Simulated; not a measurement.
# GeBaAg2Se4, B3LYP: a self-consistent calculation at fixed positions

Program: an electronic-structure code (development build), plane waves with its own PAW datasets. The cell matches entry 1509698 of the Crystallography Open Database, at 1.043 times its volume per atom.

## Input

Lengths are in Å, energies in eV and positions fractional. Keys for the starting density, mixing and convergence are left out.

```yaml
crystal:
  lattice:
    - [-3.57928, 3.68324, 4.185293]
    - [3.57928, -3.68324, 4.185293]
    - [3.57928, 3.68324, -4.185293]
  atoms:
    - { symbol: Ge, position: [0.5, 0.5, 0.0] }
    - { symbol: Ba, position: [0.0, 0.0, 0.0] }
    - { symbol: Ag, position: [0.7092, 0.2092, 0.5] }
    - { symbol: Ag, position: [0.2908, 0.7908, 0.5] }
    - { symbol: Se, position: [0.85125, 0.85325, 0.384] }
    - { symbol: Se, position: [0.46925, 0.46725, 0.616] }
    - { symbol: Se, position: [0.14875, 0.53275, 0.002] }
    - { symbol: Se, position: [0.53075, 0.14675, 0.998] }
kpoints:
  mp_grid: { grid: [2, 2, 2], shift: [0, 0, 0] }
magnetization:
  spin_polarized: false
scf:
  occupations: { method: fermi_dirac }
hamiltonian:
  pseudopotentials: { kind: paw }
  xc: b3lyp
basis:
  ecutwfc: 420
```

## Result

The hybrid ran on the mesh above. Its free energy and density were then corrected to a 3×4×4 mesh, by adding the change that a BLYP run showed between the two meshes.

- Free energy: -47400.8781 eV per cell, -5925.1098 eV per atom (its zero depends on the PAW datasets)
- Valence electrons: 126
- k-points at the start of the run: 5
- Spin: not polarised

Electrons near each atom are the smooth valence density's integral over a sphere (radii in Å: Ge 1.40, Ba 1.40, Ag 1.40, Se 1.40). The spheres may overlap, only waves up to 11 Å⁻¹ are summed, and the values aren't ionic charges.

| Atom | Electrons |
|---|---|
| Ge 1 | 13.08 |
| Ba 2 | 7.28 |
| Ag 3 | 17.99 |
| Ag 4 | 17.99 |
| Se 5 | 15.10 |
| Se 6 | 15.10 |
| Se 7 | 15.10 |
| Se 8 | 15.10 |

Long-wave Fourier components of the smooth valence density, as its integral over the cell times exp(-iG·r), in electrons:

| h k l | d, Å | Re | Im |
|---|---|---|---|
| 0 1 -1 | 5.530 | -24.7 | 0.00 |
| 1 0 0 | 5.530 | -24.7 | 0.00 |
| 0 1 0 | 5.440 | -7.47 | 0.00 |
| 1 0 -1 | 5.440 | -7.47 | 0.00 |
| 0 0 1 | 5.134 | -7.24 | 0.00 |
| 1 -1 0 | 5.134 | -7.24 | 0.00 |
| 1 1 -1 | 4.185 | -32.2 | 0.00 |
| 1 -1 1 | 3.683 | 7.72 | 0.00 |
| 1 -1 -1 | 3.579 | 6.71 | 0.00 |
| 0 2 -1 | 3.244 | 34.6 | -36.2 |
| 1 1 0 | 3.244 | 34.6 | 36.2 |
| 1 1 -2 | 3.244 | 34.6 | 36.2 |
| 2 0 -1 | 3.244 | 34.6 | -36.2 |
| 0 1 -2 | 3.050 | 6.47 | -23.7 |

This state isn't known to be the ground state.
